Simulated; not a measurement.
# Ba2Ta2Sb2F2, a composed functional: a self-consistent calculation at fixed positions

Program: an electronic-structure code (development build), plane waves with its own PAW datasets. The cell is a known structure type with other elements put in, then strained and with its atoms displaced. It was generated, and needn't be a real material.

## Input

Lengths are in Å, energies in eV and positions fractional. Keys for the starting density, mixing and convergence are left out.

```yaml
crystal:
  lattice:
    - [4.495125, -0.023401, -0.200833]
    - [-0.023401, 4.382245, 0.051913]
    - [-0.427173, 0.11042, 9.538543]
  atoms:
    - { symbol: Ba, position: [0.313731, 0.213911, 0.348063] }
    - { symbol: Ba, position: [0.720803, 0.728746, 0.636372] }
    - { symbol: Ta, position: [0.270356, 0.765746, 0.983179] }
    - { symbol: Ta, position: [0.724029, 0.224444, 0.980621] }
    - { symbol: Sb, position: [0.252659, 0.209969, 0.793278] }
    - { symbol: Sb, position: [0.781492, 0.680767, 0.205772] }
    - { symbol: F, position: [0.283075, 0.782651, 0.49464] }
    - { symbol: F, position: [0.741198, 0.204708, 0.499281] }
kpoints:
  mp_grid: { grid: [4, 4, 2], shift: [0.0, 0.5, 0.5] }
magnetization:
  spin_polarized: false
scf:
  occupations: { method: fermi_dirac }
  lower_state_search: "off"
hamiltonian:
  pseudopotentials: { kind: paw }
  xc: { exchange: { pbe: 0.86, rpw86: 0.14 }, correlation: pbe }
total_charge: -1
basis:
  ecutwfc: 420
```

## Result

- Free energy: -46394.8941 eV per cell, -5799.3618 eV per atom (its zero depends on the PAW datasets)
- Energy extrapolated to zero smearing: -46394.8698 eV per cell
- Valence electrons: 91
- k-points at the start of the run: 16
- Spin: not polarised

Electrons near each atom are the smooth valence density's integral over a sphere (radii in Å: Ba 1.40, Ta 1.40, Sb 1.40, F 0.96). The spheres may overlap, only waves up to 11 Å⁻¹ are summed, and the values aren't ionic charges.

| Atom | Electrons |
|---|---|
| Ba 1 | 7.54 |
| Ba 2 | 7.52 |
| Ta 3 | 11.11 |
| Ta 4 | 11.11 |
| Sb 5 | 13.48 |
| Sb 6 | 13.29 |
| F 7 | 6.77 |
| F 8 | 6.76 |

Long-wave Fourier components of the smooth valence density, as its integral over the cell times exp(-iG·r), in electrons:

| h k l | d, Å | Re | Im |
|---|---|---|---|
| 0 0 1 | 9.508 | 7.14 | 1.97 |
| 0 0 2 | 4.754 | 8.31 | 4.43 |
| 1 0 0 | 4.481 | -5.71 | 0.23 |
| 0 1 0 | 4.381 | 4.04 | -0.42 |
| 1 0 -1 | 4.201 | -11.3 | 0.74 |
| 0 1 1 | 4.014 | 10.4 | 5.17 |
| 0 1 -1 | 3.945 | -13.3 | -6.31 |
| 1 0 1 | 3.921 | 13.9 | -2.28 |
| 1 0 -2 | 3.417 | -22.6 | 3.49 |
| 0 1 2 | 3.259 | 22.4 | 6.72 |
| 0 1 -2 | 3.186 | -10.3 | -3.68 |
| 0 0 3 | 3.169 | -4.96 | 4.98 |
| 1 -1 0 | 3.147 | -1.57 | -8.57 |
| 1 0 2 | 3.125 | 12.0 | -1.43 |

This state isn't known to be the ground state.
